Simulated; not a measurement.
# Sr2Zn2Se8Gd4, a composed functional: a self-consistent calculation at fixed positions

Program: an electronic-structure code (development build), plane waves with its own PAW datasets. The cell is a known structure type with other elements put in, at an estimated volume. It was generated, and needn't be a real material.

## Input

Lengths are in Å, energies in eV and positions fractional. Keys for the starting density, mixing and convergence are left out.

```yaml
crystal:
  lattice:
    - [4.10804441, 0.0, 0.0]
    - [2.05402221, -7.03006481, 0.0]
    - [0.0, 0.0, -14.23999369]
  atoms:
    - { symbol: Sr, position: [0.10992, 0.78016, 0.75] }
    - { symbol: Sr, position: [0.89008, 0.21984, 0.25] }
    - { symbol: Zn, position: [0.83736, 0.32528, 0.75] }
    - { symbol: Zn, position: [0.16264, 0.67472, 0.25] }
    - { symbol: Se, position: [0.0, 0.0, 0.0] }
    - { symbol: Se, position: [0.0, 0.0, 0.5] }
    - { symbol: Gd, position: [0.36565, 0.2687, 0.93689] }
    - { symbol: Gd, position: [0.63435, 0.7313, 0.43689] }
    - { symbol: Gd, position: [0.63435, 0.7313, 0.06311] }
    - { symbol: Gd, position: [0.36565, 0.2687, 0.56311] }
    - { symbol: Se, position: [0.43027, 0.13946, 0.75] }
    - { symbol: Se, position: [0.56973, 0.86054, 0.25] }
    - { symbol: Se, position: [0.26354, 0.47292, 0.38928] }
    - { symbol: Se, position: [0.73646, 0.52708, 0.88928] }
    - { symbol: Se, position: [0.73646, 0.52708, 0.61072] }
    - { symbol: Se, position: [0.26354, 0.47292, 0.11072] }
kpoints:
  mp_grid: { grid: [5, 3, 2], shift: [0.5, 0.5, 0.0] }
magnetization:
  spin_polarized: false
scf:
  occupations: { method: cold, width: 0.0129 }
  lower_state_search: "off"
hamiltonian:
  pseudopotentials: { kind: paw }
  xc: { exchange: { b88: 0.81, rpbe: 0.19 }, correlation: lda }
basis:
  ecutwfc: 420
```

## Result

- Free energy: -95785.0961 eV per cell, -5986.5685 eV per atom (its zero depends on the PAW datasets)
- Energy extrapolated to zero smearing: -95785.0959 eV per cell
- Valence electrons: 244
- k-points at the start of the run: 16
- Spin: not polarised

Electrons near each atom are the smooth valence density's integral over a sphere (radii in Å: Sr 1.40, Zn 1.40, Se 1.40, Gd 1.40). The spheres may overlap, only waves up to 11 Å⁻¹ are summed, and the values aren't ionic charges.

| Atom | Electrons |
|---|---|
| Sr 1 | 7.95 |
| Sr 2 | 7.95 |
| Zn 3 | 11.47 |
| Zn 4 | 11.47 |
| Se 5 | 15.19 |
| Se 6 | 15.19 |
| Gd 7 | 15.95 |
| Gd 8 | 15.95 |
| Gd 9 | 15.95 |
| Gd 10 | 15.95 |
| Se 11 | 15.30 |
| Se 12 | 15.30 |
| Se 13 | 15.27 |
| Se 14 | 15.27 |
| Se 15 | 15.27 |
| Se 16 | 15.27 |

Long-wave Fourier components of the smooth valence density, as its integral over the cell times exp(-iG·r), in electrons:

| h k l | d, Å | Re | Im |
|---|---|---|---|
| 0 0 2 | 7.120 | 17.0 | 0.00 |
| 0 1 0 | 7.030 | -24.2 | 0.00 |
| 0 1 1 | 6.304 | 43.6 | 0.00 |
| 0 1 -1 | 6.304 | -43.6 | 0.00 |
| 0 1 2 | 5.003 | 2.43 | 0.00 |
| 0 1 -2 | 5.003 | 2.43 | 0.00 |
| 1 0 0 | 3.943 | -16.7 | 0.00 |
| 1 1 0 | 3.943 | -16.7 | 0.00 |
| 0 1 3 | 3.934 | 15.1 | 0.00 |
| 0 1 -3 | 3.934 | -15.1 | 0.00 |
| 1 0 1 | 3.800 | -15.5 | 0.00 |
| 1 0 -1 | 3.800 | 15.5 | 0.00 |
| 1 1 1 | 3.800 | 15.5 | 0.00 |
| 1 1 -1 | 3.800 | -15.5 | 0.00 |

A later search on this cell and these settings reached a state 58 meV per atom lower, so the state above isn't the ground state.
